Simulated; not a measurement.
# S2KRe2, BLYP: a self-consistent calculation at fixed positions

Program: an electronic-structure code (development build), plane waves with its own PAW datasets. The cell is a known structure type with other elements put in, at an estimated volume. It was generated, and needn't be a real material.

## Input

Lengths are in Å, energies in eV and positions fractional. Keys for the starting density, mixing and convergence are left out.

```yaml
crystal:
  lattice:
    - [0.0, 3.92144516, 0.0]
    - [3.92144516, 0.0, 0.0]
    - [1.96072208, 1.96072208, -6.63521728]
  atoms:
    - { symbol: S, position: [0.36, 0.36, 0.28] }
    - { symbol: S, position: [0.64, 0.64, 0.72] }
    - { symbol: K, position: [0.0, 0.0, 0.0] }
    - { symbol: Re, position: [0.75, 0.25, 0.5] }
    - { symbol: Re, position: [0.25, 0.75, 0.5] }
kpoints:
  mp_grid: { grid: [5, 5, 3], shift: [0.5, 0.5, 0.5] }
magnetization:
  spin_polarized: false
scf:
  occupations: { method: fermi_dirac }
  lower_state_search: "off"
hamiltonian:
  pseudopotentials: { kind: paw }
  xc: blyp
basis:
  ecutwfc: 420
```

## Result

- Free energy: -25142.6223 eV per cell, -5028.5245 eV per atom (its zero depends on the PAW datasets)
- Energy extrapolated to zero smearing: -25142.5728 eV per cell
- Valence electrons: 51
- k-points at the start of the run: 24
- Spin: not polarised

Electrons near each atom are the smooth valence density's integral over a sphere (radii in Å: S 1.32, K 1.40, Re 1.40). The spheres may overlap, only waves up to 11 Å⁻¹ are summed, and the values aren't ionic charges.

| Atom | Electrons |
|---|---|
| S 1 | 5.63 |
| S 2 | 5.63 |
| K 3 | 7.84 |
| Re 4 | 13.85 |
| Re 5 | 13.85 |

Long-wave Fourier components of the smooth valence density, as its integral over the cell times exp(-iG·r), in electrons:

| h k l | d, Å | Re | Im |
|---|---|---|---|
| 0 0 1 | 6.635 | -20.5 | 0.00 |
| 0 1 0 | 3.761 | 1.45 | 0.00 |
| 0 1 1 | 3.761 | 1.45 | 0.00 |
| 1 0 0 | 3.761 | 1.45 | 0.00 |
| 1 0 1 | 3.761 | 1.45 | 0.00 |
| 0 0 2 | 3.318 | 18.0 | 0.00 |
| 0 1 -1 | 2.934 | 9.22 | 0.00 |
| 1 0 -1 | 2.934 | 9.22 | 0.00 |
| 0 1 2 | 2.934 | 9.22 | 0.00 |
| 1 0 2 | 2.934 | 9.22 | 0.00 |
| 1 1 1 | 2.773 | -5.82 | 0.00 |
| 1 -1 0 | 2.773 | -5.82 | 0.00 |
| 1 1 0 | 2.558 | 17.3 | 0.00 |
| 1 1 2 | 2.558 | 17.3 | 0.00 |

This state isn't known to be the ground state.
